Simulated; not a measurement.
# In4O8Cd2, PBE: a self-consistent calculation at fixed positions

Program: an electronic-structure code (development build), plane waves with its own PAW datasets. The cell is strained, with displaced atoms. It was generated, and needn't be a real material.

## Input

Lengths are in Å, energies in eV and positions fractional. Keys for the starting density, mixing and convergence are left out.

```yaml
crystal:
  lattice:
    - [0.047757, 4.612003, 4.563216]
    - [4.516711, 0.089029, 4.521944]
    - [4.544152, 4.598172, 0.061589]
  atoms:
    - { symbol: In, position: [0.626568, 0.660838, 0.614139] }
    - { symbol: In, position: [0.137891, 0.614638, 0.603253] }
    - { symbol: In, position: [0.613324, 0.616902, 0.113691] }
    - { symbol: In, position: [0.645098, 0.158107, 0.606878] }
    - { symbol: O, position: [0.906663, 0.827478, 0.845914] }
    - { symbol: O, position: [0.822165, 0.391608, 0.371191] }
    - { symbol: O, position: [0.855753, 0.882144, 0.431274] }
    - { symbol: O, position: [0.376114, 0.860059, 0.383631] }
    - { symbol: O, position: [0.388698, 0.816946, 0.87057] }
    - { symbol: O, position: [0.371494, 0.399666, 0.382138] }
    - { symbol: O, position: [0.888265, 0.401, 0.840355] }
    - { symbol: O, position: [0.376649, 0.365081, 0.84533] }
    - { symbol: Cd, position: [0.014778, 0.021576, 0.972462] }
    - { symbol: Cd, position: [0.272541, 0.27585, 0.223829] }
kpoints:
  mp_grid: { grid: [4, 4, 4], shift: [0.0, 0.0, 0.0] }
magnetization:
  spin_polarized: false
scf:
  occupations: { method: fermi_dirac }
  lower_state_search: "off"
hamiltonian:
  pseudopotentials: { kind: paw }
  xc: pbe
basis:
  ecutwfc: 420
```

## Result

- Free energy: -43436.1764 eV per cell, -3102.5840 eV per atom (its zero depends on the PAW datasets)
- Energy extrapolated to zero smearing: -43436.1754 eV per cell
- Valence electrons: 140
- k-points at the start of the run: 36
- Spin: not polarised

Electrons near each atom are the smooth valence density's integral over a sphere (radii in Å: In 1.40, O 0.95, Cd 1.40). The spheres may overlap, only waves up to 11 Å⁻¹ are summed, and the values aren't ionic charges.

| Atom | Electrons |
|---|---|
| In 1 | 11.90 |
| In 2 | 12.06 |
| In 3 | 11.70 |
| In 4 | 12.08 |
| O 5 | 5.65 |
| O 6 | 5.76 |
| O 7 | 5.74 |
| O 8 | 5.65 |
| O 9 | 5.79 |
| O 10 | 5.80 |
| O 11 | 5.76 |
| O 12 | 5.73 |
| Cd 13 | 19.02 |
| Cd 14 | 19.00 |

Long-wave Fourier components of the smooth valence density, as its integral over the cell times exp(-iG·r), in electrons:

| h k l | d, Å | Re | Im |
|---|---|---|---|
| 1 1 1 | 5.302 | 3.03 | -4.14 |
| 1 0 0 | 5.228 | -1.41 | -3.40 |
| 0 0 1 | 5.207 | -0.73 | 2.94 |
| 0 1 0 | 5.166 | -5.60 | -1.39 |
| 1 0 1 | 4.559 | -0.45 | 1.37 |
| 1 1 0 | 4.511 | 3.95 | 1.44 |
| 0 1 1 | 4.506 | -3.18 | 0.22 |
| 2 1 1 | 3.244 | 27.6 | -8.89 |
| 1 1 2 | 3.232 | 29.5 | 5.28 |
| 1 2 1 | 3.195 | 27.6 | 5.65 |
| 1 0 -1 | 3.181 | 27.0 | -13.4 |
| 1 -1 0 | 3.179 | 28.1 | 2.45 |
| 0 1 -1 | 3.171 | 26.8 | -7.69 |
| 2 1 2 | 2.775 | 21.1 | -16.5 |

This state isn't known to be the ground state.
